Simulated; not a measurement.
# Sb2Cd2Cl2S4, PBEsol with spin-orbit coupling: a self-consistent calculation at fixed positions

Program: an electronic-structure code (development build), plane waves with its own PAW datasets. The cell is a known structure type with other elements put in, then strained and with its atoms displaced. It was generated, and needn't be a real material.

## Input

Lengths are in Å, energies in eV and positions fractional. Keys for the starting density, mixing and convergence are left out.

```yaml
crystal:
  lattice:
    - [-0.069532, 3.775095, -0.117973]
    - [6.4019, -2.001972, -0.017301]
    - [0.298112, 0.286571, -9.236425]
  atoms:
    - { symbol: Sb, position: [0.256181, 0.558133, 0.297234] }
    - { symbol: Sb, position: [0.768038, 0.413613, 0.689935] }
    - { symbol: Cd, position: [0.932048, 0.971001, 0.002831] }
    - { symbol: Cd, position: [0.049125, 0.987351, 0.507019] }
    - { symbol: Cl, position: [0.361542, 0.748139, 0.960952] }
    - { symbol: Cl, position: [0.60458, 0.226596, 0.057548] }
    - { symbol: S, position: [0.368028, 0.712343, 0.582388] }
    - { symbol: S, position: [0.743933, 0.30329, 0.436819] }
    - { symbol: S, position: [0.880412, 0.830004, 0.236178] }
    - { symbol: S, position: [0.097117, 0.164962, 0.725888] }
kpoints:
  mp_grid: { grid: [5, 3, 2], shift: [0.0, 0.5, 0.0] }
magnetization:
  noncollinear: true
  spin_orbit: true
scf:
  occupations: { method: fermi_dirac, width: 0.0332 }
hamiltonian:
  pseudopotentials: { kind: paw_fr }
  xc: pbesol
basis:
  ecutwfc: 420
```

## Result

- Free energy: -34858.9597 eV per cell, -3485.8960 eV per atom (its zero depends on the PAW datasets)
- Energy extrapolated to zero smearing: -34858.9597 eV per cell
- Valence electrons: 108
- k-points at the start of the run: 16
- Spin: spinor wavefunctions, with every site's spin moment under 0.01 μB

Electrons near each atom are the smooth valence density's integral over a sphere (radii in Å: Sb 1.40, Cd 1.40, Cl 1.28, S 1.32). The spheres may overlap, only waves up to 11 Å⁻¹ are summed, and the values aren't ionic charges.

| Atom | Electrons |
|---|---|
| Sb 1 | 12.97 |
| Sb 2 | 13.11 |
| Cd 3 | 19.03 |
| Cd 4 | 18.78 |
| Cl 5 | 6.32 |
| Cl 6 | 6.22 |
| S 7 | 5.28 |
| S 8 | 5.42 |
| S 9 | 5.42 |
| S 10 | 5.50 |

Long-wave Fourier components of the smooth valence density, as its integral over the cell times exp(-iG·r), in electrons:

| h k l | d, Å | Re | Im |
|---|---|---|---|
| 0 0 1 | 9.218 | -6.92 | -0.05 |
| 0 1 0 | 6.358 | 15.5 | 2.93 |
| 0 1 1 | 5.350 | 20.5 | 5.54 |
| 0 1 -1 | 5.125 | -0.85 | 2.60 |
| 0 0 2 | 4.609 | 20.6 | -7.17 |
| 0 1 2 | 3.816 | 34.9 | 2.03 |
| 0 1 -2 | 3.653 | 45.3 | 7.16 |
| 1 -1 0 | 3.651 | 13.9 | 1.28 |
| 1 0 0 | 3.575 | 25.0 | 2.20 |
| 1 -1 1 | 3.452 | 12.5 | 5.80 |
| 1 0 1 | 3.418 | -14.7 | 10.1 |
| 1 -1 -1 | 3.340 | -8.48 | 9.25 |
| 1 0 -1 | 3.254 | 5.20 | 6.90 |
| 0 2 0 | 3.179 | 22.8 | 8.40 |

This state isn't known to be the ground state.
